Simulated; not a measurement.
# F6Cs2Cu, r2SCAN0: a self-consistent calculation at fixed positions

Program: an electronic-structure code (development build), plane waves with its own PAW datasets. The cell is strained, with displaced atoms. It was generated, and needn't be a real material.

## Input

Lengths are in Å, energies in eV and positions fractional. Keys for the starting density, mixing and convergence are left out.

```yaml
crystal:
  lattice:
    - [-3.169649, 3.16046, 4.476535]
    - [3.171793, -3.166761, 4.48251]
    - [3.176, 3.173112, -4.480993]
  atoms:
    - { symbol: F, position: [0.176367, 0.162902, 0.967717] }
    - { symbol: F, position: [0.80565, 0.753431, 0.992184] }
    - { symbol: F, position: [0.207268, 0.197986, 0.398828] }
    - { symbol: F, position: [0.218755, 0.821721, 0.997574] }
    - { symbol: F, position: [0.804272, 0.797446, 0.597208] }
    - { symbol: F, position: [0.812264, 0.188495, 0.006263] }
    - { symbol: Cs, position: [0.741071, 0.229469, 0.502388] }
    - { symbol: Cs, position: [0.232309, 0.72094, 0.451446] }
    - { symbol: Cu, position: [0.953014, 0.004532, 0.97948] }
kpoints:
  mp_grid: { grid: [2, 2, 3], shift: [0, 0, 0] }
magnetization:
  spin_polarized: false
scf:
  occupations: { method: fermi_dirac }
hamiltonian:
  pseudopotentials: { kind: paw }
  xc: r2scan0
basis:
  ecutwfc: 500
```

## Result

The hybrid ran on the mesh above. Its free energy and density were then corrected to a 4×4×4 mesh, by adding the change that an r2SCAN run showed between the two meshes.

- Free energy: -22854.9781 eV per cell, -2539.4420 eV per atom (its zero depends on the PAW datasets)
- Valence electrons: 79
- k-points at the start of the run: 8
- Spin: not polarised

Electrons near each atom are the smooth valence density's integral over a sphere (radii in Å: F 0.96, Cs 1.40, Cu 1.40). The spheres may overlap, only waves up to 11 Å⁻¹ are summed, and the values aren't ionic charges.

| Atom | Electrons |
|---|---|
| F 1 | 6.72 |
| F 2 | 6.70 |
| F 3 | 6.68 |
| F 4 | 6.66 |
| F 5 | 6.75 |
| F 6 | 7.08 |
| Cs 7 | 6.69 |
| Cs 8 | 6.70 |
| Cu 9 | 21.87 |

Long-wave Fourier components of the smooth valence density, as its integral over the cell times exp(-iG·r), in electrons:

| h k l | d, Å | Re | Im |
|---|---|---|---|
| 0 1 0 | 5.181 | 29.3 | 0.45 |
| 1 0 -1 | 5.178 | 29.8 | 1.79 |
| 0 1 -1 | 5.175 | 27.3 | -2.17 |
| 1 0 0 | 5.168 | 29.2 | 4.52 |
| 0 0 1 | 4.488 | 20.7 | 1.90 |
| 1 1 -1 | 4.479 | 20.5 | -2.70 |
| 1 -1 0 | 4.479 | 20.4 | 3.27 |
| 1 -1 -1 | 3.174 | 13.5 | -1.27 |
| 1 1 -2 | 3.171 | 13.0 | -1.60 |
| 1 1 0 | 3.170 | 14.0 | 1.39 |
| 0 2 -1 | 3.169 | 15.5 | -4.90 |
| 1 -1 1 | 3.167 | 13.1 | 6.88 |
| 2 0 -1 | 3.165 | 13.0 | 7.48 |
| 1 0 -2 | 2.707 | 8.75 | 0.64 |

This state isn't known to be the ground state.
